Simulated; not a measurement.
# Al2Hg4O8, r2SCAN: a self-consistent calculation at fixed positions

Program: an electronic-structure code (development build), plane waves with its own PAW datasets. The cell is a known structure type with other elements put in, at an estimated volume. It was generated, and needn't be a real material.

## Input

Lengths are in Å, energies in eV and positions fractional. Keys for the starting density, mixing and convergence are left out.

```yaml
crystal:
  lattice:
    - [0.0, 4.691215, 4.691215]
    - [4.691215, 0.0, 4.691215]
    - [4.691215, 4.691215, 0.0]
  atoms:
    - { symbol: Al, position: [0.0, 0.0, 0.0] }
    - { symbol: Al, position: [0.25, 0.25, 0.25] }
    - { symbol: Hg, position: [0.625, 0.625, 0.625] }
    - { symbol: Hg, position: [0.125, 0.625, 0.625] }
    - { symbol: Hg, position: [0.625, 0.625, 0.125] }
    - { symbol: Hg, position: [0.625, 0.125, 0.625] }
    - { symbol: O, position: [0.375, 0.375, 0.375] }
    - { symbol: O, position: [0.375, 0.875, 0.875] }
    - { symbol: O, position: [0.375, 0.375, 0.875] }
    - { symbol: O, position: [0.875, 0.375, 0.875] }
    - { symbol: O, position: [0.875, 0.375, 0.375] }
    - { symbol: O, position: [0.875, 0.875, 0.875] }
    - { symbol: O, position: [0.375, 0.875, 0.375] }
    - { symbol: O, position: [0.875, 0.875, 0.375] }
kpoints:
  mp_grid: { grid: [4, 4, 4], shift: [0.0, 0.0, 0.0] }
magnetization:
  spin_polarized: false
scf:
  occupations: { method: fermi_dirac }
  lower_state_search: "off"
hamiltonian:
  pseudopotentials: { kind: paw }
  xc: r2scan
basis:
  ecutwfc: 500
```

## Result

- Free energy: -60932.1317 eV per cell, -4352.2951 eV per atom (its zero depends on the PAW datasets)
- Energy extrapolated to zero smearing: -60931.9576 eV per cell
- Valence electrons: 134
- k-points at the start of the run: 8
- Spin: not polarised

Electrons near each atom are the smooth valence density's integral over a sphere (radii in Å: Al 1.40, Hg 1.40, O 0.95). The spheres may overlap, only waves up to 11 Å⁻¹ are summed, and the values aren't ionic charges.

| Atom | Electrons |
|---|---|
| Al 1 | 2.13 |
| Al 2 | 2.13 |
| Hg 3 | 18.46 |
| Hg 4 | 18.46 |
| Hg 5 | 18.46 |
| Hg 6 | 18.46 |
| O 7 | 5.56 |
| O 8 | 5.56 |
| O 9 | 5.56 |
| O 10 | 5.56 |
| O 11 | 5.56 |
| O 12 | 5.56 |
| O 13 | 5.56 |
| O 14 | 5.56 |

Long-wave Fourier components of the smooth valence density, as its integral over the cell times exp(-iG·r), in electrons:

| h k l | d, Å | Re | Im |
|---|---|---|---|
| 0 0 1 | 5.417 | -22.4 | 22.4 |
| 0 1 0 | 5.417 | -22.4 | 22.4 |
| 1 0 0 | 5.417 | -22.4 | 22.4 |
| 1 1 1 | 5.417 | -22.4 | -22.4 |
| 1 2 1 | 3.317 | 0.94 | 0.00 |
| 2 1 1 | 3.317 | 0.94 | 0.00 |
| 0 1 -1 | 3.317 | 0.94 | 0.00 |
| 1 0 -1 | 3.317 | 0.94 | 0.00 |
| 1 1 2 | 3.317 | 0.94 | 0.00 |
| 1 -1 0 | 3.317 | 0.94 | 0.00 |
| 0 1 2 | 2.829 | 17.1 | 17.1 |
| 0 2 1 | 2.829 | 17.1 | 17.1 |
| 1 0 2 | 2.829 | 17.1 | 17.1 |
| 1 1 -1 | 2.829 | 17.1 | -17.1 |

This state isn't known to be the ground state.
